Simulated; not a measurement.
# P2Fe2Se6, PBE with spin-orbit coupling: a self-consistent calculation at fixed positions

Program: an electronic-structure code (development build), plane waves with its own PAW datasets. The cell matches entry 1527653 of the Crystallography Open Database, at 0.981 times its volume per atom.

## Input

Lengths are in Å, energies in eV and positions fractional. Keys for the starting density, mixing and convergence are left out.

```yaml
crystal:
  lattice:
    - [6.22452, 0.0, 0.0]
    - [-3.11226, 5.390593, 0.0]
    - [-3.11226, 1.796864, 6.557355]
  atoms:
    - { symbol: P, position: [0.5569, 0.4431, 0.6707] }
    - { symbol: Fe, position: [0.8313, 0.1687, 0.4939] }
    - { symbol: Fe, position: [0.1658, 0.8342, 0.4974] }
    - { symbol: Se, position: [0.5697, 0.0582, 0.7438] }
    - { symbol: Se, position: [0.9418, 0.7677, 0.7438] }
    - { symbol: Se, position: [0.2323, 0.4303, 0.7438] }
    - { symbol: P, position: [0.4437, 0.5563, 0.3311] }
    - { symbol: Se, position: [0.4115, 0.917, 0.24] }
    - { symbol: Se, position: [0.083, 0.2545, 0.24] }
    - { symbol: Se, position: [0.7455, 0.5885, 0.24] }
kpoints:
  mp_grid: { grid: [4, 4, 3], shift: [0.5, 0.5, 0.0] }
magnetization:
  noncollinear: true
  spin_orbit: true
scf:
  occupations: { method: fermi_dirac }
hamiltonian:
  pseudopotentials: { kind: paw_fr }
  xc: pbe
basis:
  ecutwfc: 420
```

## Result

- Free energy: -43288.0084 eV per cell, -4328.8008 eV per atom (its zero depends on the PAW datasets)
- Energy extrapolated to zero smearing: -43287.8817 eV per cell
- Valence electrons: 138
- k-points at the start of the run: 24
- Spin: spinor wavefunctions, with every site's spin moment under 0.01 μB

Electrons near each atom are the smooth valence density's integral over a sphere (radii in Å: P 1.39, Fe 1.40, Se 1.40). The spheres may overlap, only waves up to 11 Å⁻¹ are summed, and the values aren't ionic charges.

| Atom | Electrons |
|---|---|
| P 1 | 4.91 |
| Fe 2 | 15.32 |
| Fe 3 | 15.45 |
| Se 4 | 15.00 |
| Se 5 | 15.00 |
| Se 6 | 15.00 |
| P 7 | 5.32 |
| Se 8 | 15.09 |
| Se 9 | 15.09 |
| Se 10 | 15.09 |

Long-wave Fourier components of the smooth valence density, as the integral over the cell of the density times exp(-iG·r), in electrons:

| h k l | d, Å | Re | Im |
|---|---|---|---|
| 0 0 1 | 6.557 | -32.3 | -0.76 |
| 0 1 0 | 5.199 | 9.39 | 3.16 |
| 1 0 0 | 5.199 | 9.39 | -3.16 |
| 1 -1 -1 | 5.199 | 9.39 | 3.16 |
| 0 1 1 | 4.727 | -11.7 | 1.66 |
| 1 0 -1 | 4.727 | -11.7 | -1.66 |
| 1 -1 0 | 4.727 | -11.7 | 1.66 |
| 0 1 -1 | 3.633 | -9.33 | -1.47 |
| 1 0 1 | 3.633 | -9.33 | 1.47 |
| 1 -1 -2 | 3.633 | -9.33 | -1.47 |
| 0 0 2 | 3.279 | -46.2 | -5.67 |
| 1 0 -2 | 3.178 | 11.7 | 2.23 |
| 0 1 2 | 3.178 | 11.7 | -2.23 |
| 1 -1 1 | 3.178 | 11.7 | -2.23 |

A later search on this cell and these settings reached a state 118 meV per atom lower, so the state above isn't the ground state.
